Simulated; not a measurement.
# V2F4, PBE +U with spin-orbit coupling: a self-consistent calculation at fixed positions

Program: an electronic-structure code (development build), plane waves with its own PAW datasets. The cell is a known structure type with other elements put in, at an estimated volume. It was generated, and needn't be a real material.

## Input

Lengths are in Å, energies in eV and positions fractional. Keys for the starting density, mixing and convergence are left out.

```yaml
crystal:
  lattice:
    - [4.928442, 0.0, 0.0]
    - [0.0, 4.928442, 0.0]
    - [0.0, 0.0, 3.347818]
  atoms:
    - { symbol: V, position: [0.0, 0.0, 0.0], spin: 2, spin_axis: [0.67572, -0.73634, -0.03475] }
    - { symbol: V, position: [0.5, 0.5, 0.5], spin: 2, spin_axis: [-0.4472, -0.1649, 0.8791] }
    - { symbol: F, position: [0.3053, 0.3053, 0.0] }
    - { symbol: F, position: [0.1947, 0.8053, 0.5] }
    - { symbol: F, position: [0.6947, 0.6947, 0.0] }
    - { symbol: F, position: [0.8053, 0.1947, 0.5] }
kpoints:
  mp_grid: { grid: [4, 4, 5], shift: [0.0, 0.0, 0.0] }
magnetization:
  noncollinear: true
  spin_orbit: true
scf:
  occupations: { method: fermi_dirac }
hamiltonian:
  pseudopotentials: { kind: paw_fr }
  xc: pbe
  hubbard:
    projectors: all-electron-ortho-atomic
    sites: [{ species: V, l: d, u_eff: 4.5 }]
total_charge: -1
basis:
  ecutwfc: 420
```

## Result

- Free energy: -9049.8226 eV per cell, -1508.3038 eV per atom (its zero depends on the PAW datasets)
- Energy extrapolated to zero smearing: -9049.7880 eV per cell
- Valence electrons: 55
- k-points at the start of the run: 42
- Spin: spinor wavefunctions
- Total spin moment of the cell: about (-4.2, -5.2, 1.2) μB

Electrons near each atom are the smooth valence density's integral over a sphere (radii in Å: V 1.40, F 0.96). The spheres may overlap, only waves up to 11 Å⁻¹ are summed, and the values aren't ionic charges. The spin moments are the program's own, under a smooth weight round each atom that overlaps its neighbours', so an atom can show some of a neighbour's spin and they needn't add up to the total.

| Atom | Electrons | Spin moment (x, y, z), μB |
|---|---|---|
| V 1 | 12.17 | -1.66, -2.03, 0.47 |
| V 2 | 12.22 | -1.70, -2.07, 0.48 |
| F 3 | 6.77 | -0.19, -0.23, 0.05 |
| F 4 | 6.77 | -0.18, -0.21, 0.05 |
| F 5 | 6.77 | -0.19, -0.23, 0.05 |
| F 6 | 6.77 | -0.18, -0.21, 0.05 |

Eigenvalues of the Hubbard occupation matrices (spin and orbital together):

- V 1 3d: 0.02 0.02 0.03 0.07 0.07 0.09 0.34 0.99 1.00 1.00
- V 2 3d: 0.02 0.02 0.02 0.06 0.07 0.10 0.42 0.99 1.00 1.00

Long-wave Fourier components of the smooth valence density, as its integral over the cell times exp(-iG·r), in electrons:

| h k l | d, Å | Re | Im |
|---|---|---|---|
| 0 1 0 | 4.928 | -0.04 | 0.00 |
| 1 0 0 | 4.928 | -0.04 | 0.00 |
| 1 1 0 | 3.485 | 21.0 | 0.00 |
| 1 -1 0 | 3.485 | 21.2 | 0.00 |
| 0 1 1 | 2.769 | 8.82 | 0.00 |
| 0 1 -1 | 2.769 | 8.82 | 0.00 |
| 1 0 1 | 2.769 | 8.82 | 0.00 |
| 1 0 -1 | 2.769 | 8.82 | 0.00 |
| 0 2 0 | 2.464 | -0.30 | 0.00 |
| 2 0 0 | 2.464 | -0.30 | 0.00 |
| 1 1 1 | 2.414 | -16.9 | 0.00 |
| 1 1 -1 | 2.414 | -16.9 | 0.00 |
| 1 -1 1 | 2.414 | 16.8 | 0.00 |
| 1 -1 -1 | 2.414 | 16.8 | 0.00 |

This state isn't known to be the ground state.
